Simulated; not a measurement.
# Li4Co2Si2S8, r2SCAN: a self-consistent calculation at fixed positions

Program: an electronic-structure code (development build), plane waves with its own PAW datasets. The cell is a known structure type with other elements put in, at an estimated volume. It was generated, and needn't be a real material.

## Input

Lengths are in Å, energies in eV and positions fractional. Keys for the starting density, mixing and convergence are left out.

```yaml
crystal:
  lattice:
    - [6.177163, 0.0, 0.0]
    - [0.0, 6.542542, 0.0]
    - [0.001617, 0.0, 7.732556]
  atoms:
    - { symbol: Li, position: [0.296, 0.1626, 0.447] }
    - { symbol: Li, position: [0.796, 0.8374, 0.947] }
    - { symbol: Li, position: [0.308, 0.66, 0.207] }
    - { symbol: Li, position: [0.808, 0.34, 0.707] }
    - { symbol: Co, position: [0.7995, 0.32729, 0.2065] }
    - { symbol: Co, position: [0.2995, 0.67271, 0.7065] }
    - { symbol: Si, position: [0.29901, 0.17253, 0.95221] }
    - { symbol: Si, position: [0.79901, 0.82747, 0.45221] }
    - { symbol: S, position: [0.4287, 0.3297, 0.1985] }
    - { symbol: S, position: [0.9287, 0.6703, 0.6985] }
    - { symbol: S, position: [0.9231, 0.183, 0.9564] }
    - { symbol: S, position: [0.4231, 0.817, 0.4564] }
    - { symbol: S, position: [0.4177, 0.837, 0.9502] }
    - { symbol: S, position: [0.9177, 0.163, 0.4502] }
    - { symbol: S, position: [0.424, 0.342, 0.7082] }
    - { symbol: S, position: [0.924, 0.658, 0.2082] }
kpoints:
  mp_grid: { grid: [3, 3, 3], shift: [0.5, 0.5, 0.5] }
magnetization:
  spin_polarized: false
scf:
  occupations: { method: gaussian, width: 0.0176 }
  lower_state_search: "off"
hamiltonian:
  pseudopotentials: { kind: paw }
  xc: r2scan
basis:
  ecutwfc: 500
```

## Result

- Free energy: -19619.1074 eV per cell, -1226.1942 eV per atom (its zero depends on the PAW datasets)
- Energy extrapolated to zero smearing: -19619.1052 eV per cell
- Valence electrons: 102
- k-points at the start of the run: 10
- Spin: not polarised

Electrons near each atom are the smooth valence density's integral over a sphere (radii in Å: Li 1.40, Co 1.39, Si 1.40, S 1.32). The spheres may overlap, only waves up to 11 Å⁻¹ are summed, and the values aren't ionic charges.

| Atom | Electrons |
|---|---|
| Li 1 | 2.98 |
| Li 2 | 2.98 |
| Li 3 | 3.12 |
| Li 4 | 3.12 |
| Co 5 | 16.63 |
| Co 6 | 16.63 |
| Si 7 | 3.29 |
| Si 8 | 3.29 |
| S 9 | 5.38 |
| S 10 | 5.38 |
| S 11 | 5.38 |
| S 12 | 5.38 |
| S 13 | 5.37 |
| S 14 | 5.37 |
| S 15 | 5.35 |
| S 16 | 5.35 |

Long-wave Fourier components of the smooth valence density, as its integral over the cell times exp(-iG·r), in electrons:

| h k l | d, Å | Re | Im |
|---|---|---|---|
| 0 1 0 | 6.543 | -13.0 | 0.00 |
| 0 1 1 | 4.995 | -22.1 | -7.35 |
| 0 1 -1 | 4.995 | 22.1 | -7.35 |
| 1 0 1 | 4.827 | 25.0 | -1.14 |
| 1 0 -1 | 4.826 | -21.6 | 13.6 |
| 1 1 0 | 4.492 | 21.7 | -7.22 |
| 1 -1 0 | 4.492 | -21.7 | 7.22 |
| 1 1 1 | 3.884 | -11.4 | 0.61 |
| 1 -1 1 | 3.884 | -11.4 | 0.61 |
| 1 1 -1 | 3.884 | 9.14 | -5.86 |
| 1 -1 -1 | 3.884 | 9.14 | -5.86 |
| 0 0 2 | 3.866 | -21.5 | -12.2 |
| 0 1 2 | 3.329 | 24.9 | 16.1 |
| 0 1 -2 | 3.329 | 24.9 | -16.1 |

This state isn't known to be the ground state.
